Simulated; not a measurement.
# Ge8Fe12Li2, r2SCAN: a self-consistent calculation at fixed positions

Program: an electronic-structure code (development build), plane waves with its own PAW datasets. The cell is a crystal's, with a point defect. It was generated, and needn't be a real material.

## Input

Lengths are in Å, energies in eV and positions fractional. Keys for the starting density, mixing and convergence are left out.

```yaml
crystal:
  lattice:
    - [1.416457, 2.485285, 6.542911]
    - [4.388926, -2.45827, -0.043801]
    - [4.437949, 7.459726, -0.045814]
  atoms:
    - { symbol: Ge, position: [0.498468, 0.247289, 0.915971] }
    - { symbol: Ge, position: [0.501034, 0.746847, 0.414074] }
    - { symbol: Ge, position: [0.499908, 0.253116, 0.581209] }
    - { symbol: Ge, position: [0.489246, 0.755322, 0.09049] }
    - { symbol: Ge, position: [0.127105, 0.136606, 0.002235] }
    - { symbol: Ge, position: [0.113223, 0.621163, 0.501004] }
    - { symbol: Fe, position: [0.878145, 0.377683, 0.501542], spin: 4.0 }
    - { symbol: Ge, position: [0.882101, 0.865747, 0.998097] }
    - { symbol: Fe, position: [0.803196, 0.70292, 0.300621], spin: 4.0 }
    - { symbol: Fe, position: [0.811395, 0.20275, 0.802399], spin: 4.0 }
    - { symbol: Fe, position: [0.193306, 0.79301, 0.200844], spin: 4.0 }
    - { symbol: Fe, position: [0.183882, 0.301063, 0.708323], spin: 4.0 }
    - { symbol: Li, position: [0.504326, 0.7461, 0.751214] }
    - { symbol: Li, position: [0.502924, 0.247762, 0.246995] }
    - { symbol: Fe, position: [0.186765, 0.309886, 0.214413], spin: 4.0 }
    - { symbol: Fe, position: [0.191518, 0.817311, 0.71147], spin: 4.0 }
    - { symbol: Fe, position: [0.808504, 0.937201, 0.543595], spin: 4.0 }
    - { symbol: Fe, position: [0.811598, 0.43339, 0.040305], spin: 4.0 }
    - { symbol: Ge, position: [0.815092, 0.190467, 0.287911] }
    - { symbol: Fe, position: [0.806504, 0.681522, 0.795202], spin: 4.0 }
    - { symbol: Fe, position: [0.190292, 0.561134, 0.955484], spin: 4.0 }
    - { symbol: Fe, position: [0.182497, 0.069228, 0.458511], spin: 4.0 }
kpoints:
  mp_grid: { grid: [3, 4, 3], shift: [0.0, 0.5, 0.5] }
magnetization:
  spin_polarized: true
scf:
  occupations: { method: cold, width: 0.0161 }
hamiltonian:
  pseudopotentials: { kind: paw }
  xc: r2scan
basis:
  ecutwfc: 500
```

## Result

- Free energy: -88651.6999 eV per cell, -4029.6227 eV per atom (its zero depends on the PAW datasets)
- Energy extrapolated to zero smearing: -88651.6999 eV per cell
- Valence electrons: 310
- k-points at the start of the run: 18
- Spin: collinear

Electrons near each atom are the smooth valence density's integral over a sphere (radii in Å: Ge 1.40, Fe 1.40, Li 1.40). The spheres may overlap, only waves up to 11 Å⁻¹ are summed, and the values aren't ionic charges. The spin moments are the program's own, from other spheres that don't overlap.

| Atom | Electrons | Spin moment, μB |
|---|---|---|
| Ge 1 | 13.28 | -0.02 |
| Ge 2 | 13.39 | -0.03 |
| Ge 3 | 13.22 | -0.01 |
| Ge 4 | 13.49 | -0.02 |
| Ge 5 | 13.80 | -0.04 |
| Ge 6 | 13.71 | -0.06 |
| Fe 7 | 16.33 | 2.12 |
| Ge 8 | 13.69 | -0.04 |
| Fe 9 | 16.23 | 2.11 |
| Fe 10 | 16.11 | 2.42 |
| Fe 11 | 16.28 | 2.20 |
| Fe 12 | 16.08 | 2.39 |
| Li 13 | 3.17 | -0.04 |
| Li 14 | 3.17 | -0.03 |
| Fe 15 | 15.96 | 2.37 |
| Fe 16 | 15.84 | 2.57 |
| Fe 17 | 15.88 | 2.64 |
| Fe 18 | 16.01 | 2.40 |
| Ge 19 | 13.46 | -0.05 |
| Fe 20 | 15.90 | 2.55 |
| Fe 21 | 16.04 | 2.40 |
| Fe 22 | 15.87 | 2.56 |

Long-wave Fourier components of the smooth valence density, as the integral over the cell of the density times exp(-iG·r), in electrons:

| h k l | d, Å | Re | Im |
|---|---|---|---|
| 0 0 1 | 7.968 | -0.58 | 1.88 |
| 1 0 0 | 6.557 | 47.6 | -0.72 |
| 1 0 1 | 6.475 | -3.96 | -0.89 |
| 0 1 0 | 5.028 | -4.61 | -1.03 |
| 0 1 1 | 4.312 | 1.90 | 0.74 |
| 1 0 -1 | 4.297 | 0.65 | -4.49 |
| 1 0 2 | 4.228 | -24.9 | 5.08 |
| 0 1 -1 | 4.195 | -29.7 | 0.47 |
| 1 -1 0 | 4.023 | -1.17 | 0.39 |
| 1 1 1 | 3.988 | -23.0 | 3.70 |
| 0 0 2 | 3.984 | 21.0 | 1.76 |
| 1 1 0 | 3.958 | -4.20 | -5.18 |
| 1 -1 1 | 3.955 | 17.2 | -1.77 |
| 2 0 1 | 3.570 | -3.94 | -0.55 |

This state isn't known to be the ground state.
